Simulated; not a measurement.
# Ca2IP, PBE: a self-consistent calculation at fixed positions

Program: an electronic-structure code (development build), plane waves with its own PAW datasets. The cell is strained, with displaced atoms. It was generated, and needn't be a real material.

## Input

Lengths are in Å, energies in eV and positions fractional. Keys for the starting density, mixing and convergence are left out.

```yaml
crystal:
  lattice:
    - [4.281489, 0.020989, 0.001149]
    - [-2.122567, 3.649547, -0.012913]
    - [-2.132714, 1.185068, 7.259434]
  atoms:
    - { symbol: Ca, position: [0.232402, 0.75253, 0.694621] }
    - { symbol: Ca, position: [0.792302, 0.220007, 0.306422] }
    - { symbol: I, position: [0.998044, 0.996962, 0.98857] }
    - { symbol: P, position: [0.482184, 0.482719, 0.495814] }
kpoints:
  mp_grid: { grid: [5, 5, 3], shift: [0.5, 0.5, 0.5] }
magnetization:
  spin_polarized: false
scf:
  occupations: { method: cold, width: 0.0849 }
  lower_state_search: "off"
hamiltonian:
  pseudopotentials: { kind: paw }
  xc: pbe
basis:
  ecutwfc: 420
```

## Result

- Free energy: -11907.9287 eV per cell, -2976.9822 eV per atom (its zero depends on the PAW datasets)
- Energy extrapolated to zero smearing: -11907.9287 eV per cell
- Valence electrons: 42
- k-points at the start of the run: 38
- Spin: not polarised

Electrons near each atom are the smooth valence density's integral over a sphere (radii in Å: Ca 1.40, I 1.40, P 1.39). The spheres may overlap, only waves up to 11 Å⁻¹ are summed, and the values aren't ionic charges.

| Atom | Electrons |
|---|---|
| Ca 1 | 8.47 |
| Ca 2 | 8.48 |
| I 3 | 15.17 |
| P 4 | 4.57 |

Long-wave Fourier components of the smooth valence density, as the integral over the cell of the density times exp(-iG·r), in electrons:

| h k l | d, Å | Re | Im |
|---|---|---|---|
| 0 0 1 | 7.264 | 4.80 | 1.01 |
| 1 0 0 | 3.657 | 11.5 | -0.37 |
| 0 0 2 | 3.632 | 4.47 | 1.90 |
| 1 -1 -1 | 3.626 | 9.76 | -0.99 |
| 0 1 0 | 3.613 | 10.3 | 0.05 |
| 1 0 -1 | 3.517 | 1.59 | 0.47 |
| 1 -1 0 | 3.490 | 2.07 | 1.92 |
| 0 1 1 | 3.462 | 1.70 | 0.36 |
| 1 0 1 | 3.063 | 21.9 | 0.37 |
| 0 1 -1 | 3.047 | 22.3 | 0.54 |
| 1 -1 -2 | 3.044 | 22.3 | -3.24 |
| 1 0 -2 | 2.830 | 13.2 | -1.73 |
| 1 -1 1 | 2.817 | 14.3 | -0.49 |
| 0 1 2 | 2.793 | 13.9 | 1.77 |

This state isn't known to be the ground state.
